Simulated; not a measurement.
# O8NiW2Li2, r2SCAN: a self-consistent calculation at fixed positions

Program: an electronic-structure code (development build), plane waves with its own PAW datasets. The cell is a known structure type with other elements put in, at an estimated volume. It was generated, and needn't be a real material.

## Input

Lengths are in Å, energies in eV and positions fractional. Keys for the starting density, mixing and convergence are left out.

```yaml
crystal:
  lattice:
    - [4.947864, 0.0, 0.0]
    - [2.437731, 5.114773, 0.0]
    - [-0.150674, 2.234129, 5.473433]
  atoms:
    - { symbol: O, position: [0.033, 0.2413, 0.9237] }
    - { symbol: O, position: [0.967, 0.7587, 0.0763] }
    - { symbol: Ni, position: [0.5, 0.0, 0.0], spin: 2.0 }
    - { symbol: W, position: [0.7374, 0.5335, 0.6644], spin: 1.0 }
    - { symbol: W, position: [0.2626, 0.4665, 0.3356], spin: 1.0 }
    - { symbol: O, position: [0.5492, 0.2783, 0.6668] }
    - { symbol: O, position: [0.4508, 0.7217, 0.3332] }
    - { symbol: O, position: [0.9554, 0.726, 0.5409] }
    - { symbol: O, position: [0.0446, 0.274, 0.4591] }
    - { symbol: O, position: [0.4868, 0.7506, 0.8065] }
    - { symbol: O, position: [0.5132, 0.2494, 0.1935] }
    - { symbol: Li, position: [0.977, 0.074, 0.257] }
    - { symbol: Li, position: [0.023, 0.926, 0.743] }
kpoints:
  mp_grid: { grid: [4, 4, 4], shift: [0.0, 0.0, 0.0] }
magnetization:
  spin_polarized: true
scf:
  occupations: { method: tetrahedron }
hamiltonian:
  pseudopotentials: { kind: paw }
  xc: r2scan
basis:
  ecutwfc: 500
```

## Result

- Free energy: -31606.8559 eV per cell, -2431.2966 eV per atom (its zero depends on the PAW datasets)
- Valence electrons: 100
- k-points at the start of the run: 36
- Spin: collinear
- Total spin moment of the cell: about 2.0 μB

Electrons near each atom are the smooth valence density's integral over a sphere (radii in Å: O 0.95, Ni 1.38, W 1.40, Li 1.40). The spheres may overlap, only waves up to 11 Å⁻¹ are summed, and the values aren't ionic charges. The spin moments are the program's own, from other spheres that don't overlap.

| Atom | Electrons | Spin moment, μB |
|---|---|---|
| O 1 | 5.79 | 0.03 |
| O 2 | 5.79 | 0.03 |
| Ni 3 | 17.29 | 1.67 |
| W 4 | 13.49 | 0.01 |
| W 5 | 13.49 | 0.01 |
| O 6 | 5.79 | 0.04 |
| O 7 | 5.79 | 0.04 |
| O 8 | 5.80 | 0.01 |
| O 9 | 5.80 | 0.01 |
| O 10 | 5.79 | 0.03 |
| O 11 | 5.79 | 0.03 |
| Li 12 | 3.36 | 0.00 |
| Li 13 | 3.36 | 0.00 |

Long-wave Fourier components of the smooth valence density, as the integral over the cell of the density times exp(-iG·r), in electrons:

| h k l | d, Å | Re | Im |
|---|---|---|---|
| 0 0 1 | 5.473 | 2.18 | 0.00 |
| 0 1 0 | 4.736 | -3.04 | 0.00 |
| 0 1 1 | 4.526 | 24.0 | 0.00 |
| 1 1 0 | 4.389 | -13.9 | 0.00 |
| 1 0 0 | 4.379 | -12.5 | 0.00 |
| 1 0 -1 | 3.804 | 2.65 | 0.00 |
| 1 1 1 | 3.713 | 4.38 | 0.00 |
| 1 1 -1 | 3.194 | -27.6 | 0.00 |
| 1 0 1 | 3.132 | -26.1 | 0.00 |
| 0 1 -1 | 3.055 | 26.2 | 0.00 |
| 0 1 2 | 2.889 | 17.1 | 0.00 |
| 1 -1 -1 | 2.780 | -24.2 | 0.00 |
| 1 2 1 | 2.749 | -24.4 | 0.00 |
| 0 0 2 | 2.737 | 4.75 | 0.00 |

This state isn't known to be the ground state.
